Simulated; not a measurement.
# F6CrCs2, a composed functional: a self-consistent calculation at fixed positions

Program: an electronic-structure code (development build), plane waves with its own PAW datasets. The cell is disordered. It was generated, and needn't be a real material.

## Input

Lengths are in Å, energies in eV and positions fractional. Keys for the starting density, mixing and convergence are left out.

```yaml
crystal:
  lattice:
    - [6.355001, -0.032885, -0.294774]
    - [0.457699, 4.872307, -0.146925]
    - [1.209323, -0.250713, 6.262674]
  atoms:
    - { symbol: F, position: [0.179185, 0.831929, 0.746036] }
    - { symbol: F, position: [0.343603, 0.064748, 0.853795] }
    - { symbol: F, position: [0.062376, 0.154526, 0.911126] }
    - { symbol: F, position: [0.904768, 0.899914, 0.581072] }
    - { symbol: F, position: [0.396557, 0.40788, 0.876823] }
    - { symbol: F, position: [0.741362, 0.190957, 0.840434] }
    - { symbol: Cr, position: [0.335713, 0.779242, 0.108974] }
    - { symbol: Cs, position: [0.218466, 0.312345, 0.480545] }
    - { symbol: Cs, position: [0.840696, 0.689425, 0.084387] }
kpoints:
  mp_grid: { grid: [3, 4, 3], shift: [0.5, 0.5, 0.5] }
magnetization:
  spin_polarized: false
scf:
  occupations: { method: fermi_dirac }
  lower_state_search: "off"
hamiltonian:
  pseudopotentials: { kind: paw }
  xc: { exchange: { rpw86: 0.73, slater: 0.27 }, correlation: lda }
basis:
  ecutwfc: 420
```

## Result

- Free energy: -19707.3850 eV per cell, -2189.7094 eV per atom (its zero depends on the PAW datasets)
- Energy extrapolated to zero smearing: -19707.0574 eV per cell
- Valence electrons: 74
- k-points at the start of the run: 18
- Spin: not polarised

Electrons near each atom are the smooth valence density's integral over a sphere (radii in Å: F 0.96, Cr 1.40, Cs 1.40). The spheres may overlap, only waves up to 11 Å⁻¹ are summed, and the values aren't ionic charges.

| Atom | Electrons |
|---|---|
| F 1 | 6.59 |
| F 2 | 6.57 |
| F 3 | 6.59 |
| F 4 | 6.55 |
| F 5 | 6.58 |
| F 6 | 6.51 |
| Cr 7 | 12.69 |
| Cs 8 | 6.65 |
| Cs 9 | 6.66 |

Long-wave Fourier components of the smooth valence density, as its integral over the cell times exp(-iG·r), in electrons:

| h k l | d, Å | Re | Im |
|---|---|---|---|
| 0 0 1 | 6.304 | 20.7 | 17.3 |
| 1 0 0 | 6.265 | 3.95 | -18.9 |
| 0 1 0 | 4.866 | 12.7 | 3.55 |
| 1 0 1 | 4.818 | -6.65 | -1.97 |
| 1 0 -1 | 4.145 | -10.6 | -10.2 |
| 1 1 0 | 4.040 | 11.0 | -0.79 |
| 0 1 -1 | 3.978 | -11.9 | -8.21 |
| 0 1 1 | 3.737 | 13.6 | 10.5 |
| 1 -1 0 | 3.672 | 2.88 | -2.61 |
| 1 1 1 | 3.469 | 0.44 | -4.52 |
| 1 -1 1 | 3.380 | -2.34 | 3.97 |
| 1 1 -1 | 3.337 | 13.1 | -18.4 |
| 0 0 2 | 3.152 | 3.05 | 4.25 |
| 2 0 0 | 3.133 | -12.6 | 16.9 |

This state isn't known to be the ground state.
